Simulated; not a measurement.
# La2Fe2As2O2, PBEsol: a self-consistent calculation at fixed positions

Program: an electronic-structure code (development build), plane waves with its own PAW datasets. The cell matches entry 4107570 of the Crystallography Open Database, at 0.997 times its volume per atom.

## Input

Lengths are in Å, energies in eV and positions fractional. Keys for the starting density, mixing and convergence are left out.

```yaml
crystal:
  lattice:
    - [4.031809, 0.0, 0.0]
    - [0.0, 4.031809, 0.0]
    - [0.0, 0.0, 8.733274]
  atoms:
    - { symbol: La, position: [0.25, 0.25, 0.14154] }
    - { symbol: La, position: [0.75, 0.75, 0.85846] }
    - { symbol: Fe, position: [0.75, 0.25, 0.5], spin: 4, spin_axis: [0.84336, -0.52846, 0.09736] }
    - { symbol: Fe, position: [0.25, 0.75, 0.5], spin: 4, spin_axis: [0.76697, 0.0165, 0.64146] }
    - { symbol: As, position: [0.25, 0.25, 0.6512] }
    - { symbol: As, position: [0.75, 0.75, 0.3488] }
    - { symbol: O, position: [0.75, 0.25, 0.0] }
    - { symbol: O, position: [0.25, 0.75, 0.0] }
kpoints:
  mp_grid: { grid: [5, 5, 2], shift: [0.5, 0.5, 0.0] }
magnetization:
  noncollinear: true
  spin_orbit: false
scf:
  occupations: { method: fermi_dirac }
hamiltonian:
  pseudopotentials: { kind: paw }
  xc: pbesol
basis:
  ecutwfc: 420
```

## Result

- Free energy: -31977.5488 eV per cell, -3997.1936 eV per atom (its zero depends on the PAW datasets)
- Energy extrapolated to zero smearing: -31977.4717 eV per cell
- Valence electrons: 96
- k-points at the start of the run: 12
- Spin: spinor wavefunctions
- Total spin moment of the cell: about (0.0, 0.0, 0.0) μB

Electrons near each atom are the smooth valence density's integral over a sphere (radii in Å: La 1.40, Fe 1.40, As 1.40, O 0.95). The spheres may overlap, only waves up to 11 Å⁻¹ are summed, and the values aren't ionic charges. The spin moments are the program's own, under a smooth weight round each atom that overlaps its neighbours', so an atom can show some of a neighbour's spin and they needn't add up to the total.

| Atom | Electrons | Spin moment (x, y, z), μB |
|---|---|---|
| La 1 | 8.31 | 0.00, 0.00, 0.00 |
| La 2 | 8.31 | 0.00, 0.00, 0.00 |
| Fe 3 | 15.74 | 0.17, -1.25, -1.24 |
| Fe 4 | 15.74 | -0.17, 1.25, 1.24 |
| As 5 | 14.31 | 0.00, 0.00, 0.00 |
| As 6 | 14.31 | 0.00, 0.00, 0.00 |
| O 7 | 5.70 | 0.00, 0.00, 0.00 |
| O 8 | 5.70 | 0.00, 0.00, 0.00 |

Long-wave Fourier components of the smooth valence density, as its integral over the cell times exp(-iG·r), in electrons:

| h k l | d, Å | Re | Im |
|---|---|---|---|
| 0 0 1 | 8.733 | -23.4 | 0.00 |
| 0 0 2 | 4.367 | 27.1 | 0.00 |
| 0 1 1 | 3.660 | 10.0 | 0.00 |
| 0 1 -1 | 3.660 | -10.0 | 0.00 |
| 1 0 1 | 3.660 | 10.0 | 0.00 |
| 1 0 -1 | 3.660 | -10.0 | 0.00 |
| 0 1 2 | 2.962 | -26.6 | 0.00 |
| 0 1 -2 | 2.962 | 26.6 | 0.00 |
| 1 0 2 | 2.962 | -26.6 | 0.00 |
| 1 0 -2 | 2.962 | 26.6 | 0.00 |
| 0 0 3 | 2.911 | -1.41 | 0.00 |
| 1 1 0 | 2.851 | 4.08 | 0.00 |
| 1 -1 0 | 2.851 | -4.08 | 0.00 |
| 1 1 1 | 2.710 | -6.36 | 0.00 |

This state isn't known to be the ground state.
